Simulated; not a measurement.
# Te2Rb4O6, a composed functional: a self-consistent calculation at fixed positions

Program: an electronic-structure code (development build), plane waves with its own PAW datasets. The cell is a slab in vacuum. It was generated, and needn't be a real material.

## Input

Lengths are in Å, energies in eV and positions fractional. Keys for the starting density, mixing and convergence are left out.

```yaml
crystal:
  lattice:
    - [6.306276, 0.0, 0.0]
    - [-0.187957, -7.27, 0.0]
    - [0.0, 0.0, 21.60543526]
  atoms:
    - { symbol: Te, position: [0.308002, 0.644034, 0.39349149] }
    - { symbol: Te, position: [0.284009, 0.331558, 0.55610482] }
    - { symbol: Rb, position: [0.292947, 0.856838, 0.5561301] }
    - { symbol: Rb, position: [0.29913, 0.123322, 0.39341952] }
    - { symbol: O, position: [0.272808, 0.521056, 0.60658048] }
    - { symbol: O, position: [0.778239, 0.434728, 0.59014882] }
    - { symbol: Rb, position: [0.789935, 0.486467, 0.47267766] }
    - { symbol: Rb, position: [0.782563, 0.988938, 0.4730978] }
    - { symbol: O, position: [0.085293, 0.768915, 0.43049984] }
    - { symbol: O, position: [0.076975, 0.212322, 0.52431455] }
    - { symbol: O, position: [0.509282, 0.205297, 0.52060522] }
    - { symbol: O, position: [0.515881, 0.774199, 0.42654219] }
kpoints:
  mp_grid: { grid: [3, 3, 1], shift: [0.0, 0.5, 0.0] }
magnetization:
  spin_polarized: false
scf:
  occupations: { method: fermi_dirac, width: 0.0174 }
  lower_state_search: "off"
hamiltonian:
  pseudopotentials: { kind: paw }
  xc: { exchange: { rpw86: 0.59, slater: 0.41 }, correlation: pbe }
efield:
  axis: 3
  dipole_correction: true
  amplitude: 0.116
basis:
  ecutwfc: 420
```

## Result

- Free energy: -30141.2146 eV per cell, -2511.7679 eV per atom (its zero depends on the PAW datasets)
- Energy extrapolated to zero smearing: -30141.2023 eV per cell
- Valence electrons: 104
- k-points at the start of the run: 5
- Spin: not polarised

Electrons near each atom are the smooth valence density's integral over a sphere (radii in Å: Te 1.40, Rb 1.40, O 0.95). The spheres may overlap, only waves up to 11 Å⁻¹ are summed, and the values aren't ionic charges.

| Atom | Electrons |
|---|---|
| Te 1 | 14.91 |
| Te 2 | 15.49 |
| Rb 3 | 7.46 |
| Rb 4 | 7.44 |
| O 5 | 5.65 |
| O 6 | 5.26 |
| Rb 7 | 7.50 |
| Rb 8 | 7.52 |
| O 9 | 5.67 |
| O 10 | 5.81 |
| O 11 | 5.64 |
| O 12 | 5.80 |

Long-wave Fourier components of the smooth valence density, as its integral over the cell times exp(-iG·r), in electrons:

| h k l | d, Å | Re | Im |
|---|---|---|---|
| 0 0 1 | 21.605 | -92.1 | -6.22 |
| 0 0 2 | 10.803 | 61.5 | 8.02 |
| 0 1 0 | 7.270 | -12.5 | -1.59 |
| 0 0 3 | 7.202 | -24.7 | -4.01 |
| 0 1 1 | 6.890 | 23.1 | -2.01 |
| 0 1 -1 | 6.890 | -3.92 | 8.88 |
| 1 0 0 | 6.304 | -9.88 | -30.4 |
| 1 0 1 | 6.052 | 4.60 | 27.0 |
| 1 0 -1 | 6.052 | 11.1 | 21.6 |
| 0 1 2 | 6.031 | -25.2 | 0.94 |
| 0 1 -2 | 6.031 | 21.1 | -16.9 |
| 1 0 2 | 5.445 | -0.47 | -12.6 |
| 1 0 -2 | 5.445 | -5.24 | -5.45 |
| 0 0 4 | 5.401 | -5.59 | -3.60 |

This state isn't known to be the ground state.
